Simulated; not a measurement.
# ZrGe6Co6, a composed functional: a self-consistent calculation at fixed positions

Program: an electronic-structure code (development build), plane waves with its own PAW datasets. The cell is a known structure type with other elements put in, at an estimated volume. It was generated, and needn't be a real material.

## Input

Lengths are in Å, energies in eV and positions fractional. Keys for the starting density, mixing and convergence are left out.

```yaml
crystal:
  lattice:
    - [2.501661, 4.333, 0.0]
    - [-2.501661, 4.333, 0.0]
    - [0.0, 0.0, 8.017682]
  atoms:
    - { symbol: Zr, position: [0.0, 0.0, 0.0] }
    - { symbol: Ge, position: [0.3333, 0.3334, 0.5] }
    - { symbol: Ge, position: [0.6666, 0.6667, 0.5] }
    - { symbol: Ge, position: [0.3333, 0.3334, 0.0] }
    - { symbol: Ge, position: [0.6666, 0.6667, 0.0] }
    - { symbol: Ge, position: [0.0, 0.0, 0.345] }
    - { symbol: Ge, position: [0.0, 0.0, 0.655] }
    - { symbol: Co, position: [0.5, 0.5, 0.2489] }
    - { symbol: Co, position: [0.5, 0.0, 0.2489] }
    - { symbol: Co, position: [0.0, 0.5, 0.2489] }
    - { symbol: Co, position: [0.0, 0.5, 0.7511] }
    - { symbol: Co, position: [0.5, 0.0, 0.7511] }
    - { symbol: Co, position: [0.5, 0.5, 0.7511] }
kpoints:
  mp_grid: { grid: [4, 4, 3], shift: [0.0, 0.0, 0.0] }
magnetization:
  spin_polarized: false
scf:
  occupations: { method: fermi_dirac }
  lower_state_search: "off"
hamiltonian:
  pseudopotentials: { kind: paw }
  xc: { exchange: r2scan, correlation: pbe }
basis:
  ecutwfc: 500
```

## Result

- Free energy: -60796.2408 eV per cell, -4676.6339 eV per atom (its zero depends on the PAW datasets)
- Energy extrapolated to zero smearing: -60796.1214 eV per cell
- Valence electrons: 198
- k-points at the start of the run: 14
- Spin: not polarised

Electrons near each atom are the smooth valence density's integral over a sphere (radii in Å: Zr 1.40, Ge 1.40, Co 1.39). The spheres may overlap, only waves up to 11 Å⁻¹ are summed, and the values aren't ionic charges.

| Atom | Electrons |
|---|---|
| Zr 1 | 9.90 |
| Ge 2 | 13.25 |
| Ge 3 | 13.25 |
| Ge 4 | 13.42 |
| Ge 5 | 13.42 |
| Ge 6 | 13.25 |
| Ge 7 | 13.25 |
| Co 8 | 17.18 |
| Co 9 | 17.18 |
| Co 10 | 17.18 |
| Co 11 | 17.18 |
| Co 12 | 17.18 |
| Co 13 | 17.18 |

Long-wave Fourier components of the smooth valence density, as its integral over the cell times exp(-iG·r), in electrons:

| h k l | d, Å | Re | Im |
|---|---|---|---|
| 0 0 1 | 8.018 | -3.39 | 0.00 |
| 0 1 0 | 4.333 | -21.0 | 0.01 |
| 1 0 0 | 4.333 | -21.0 | -0.01 |
| 1 1 0 | 4.333 | -21.0 | 0.00 |
| 0 0 2 | 4.009 | -41.7 | 0.00 |
| 0 1 1 | 3.812 | -4.99 | 0.00 |
| 0 1 -1 | 3.812 | -4.99 | 0.00 |
| 1 0 1 | 3.812 | -4.99 | 0.00 |
| 1 0 -1 | 3.812 | -4.99 | 0.00 |
| 1 1 1 | 3.812 | -4.99 | 0.00 |
| 1 1 -1 | 3.812 | -4.99 | 0.00 |
| 0 1 2 | 2.943 | 4.60 | 0.01 |
| 0 1 -2 | 2.943 | 4.60 | 0.01 |
| 1 0 2 | 2.943 | 4.60 | -0.01 |

This state isn't known to be the ground state.
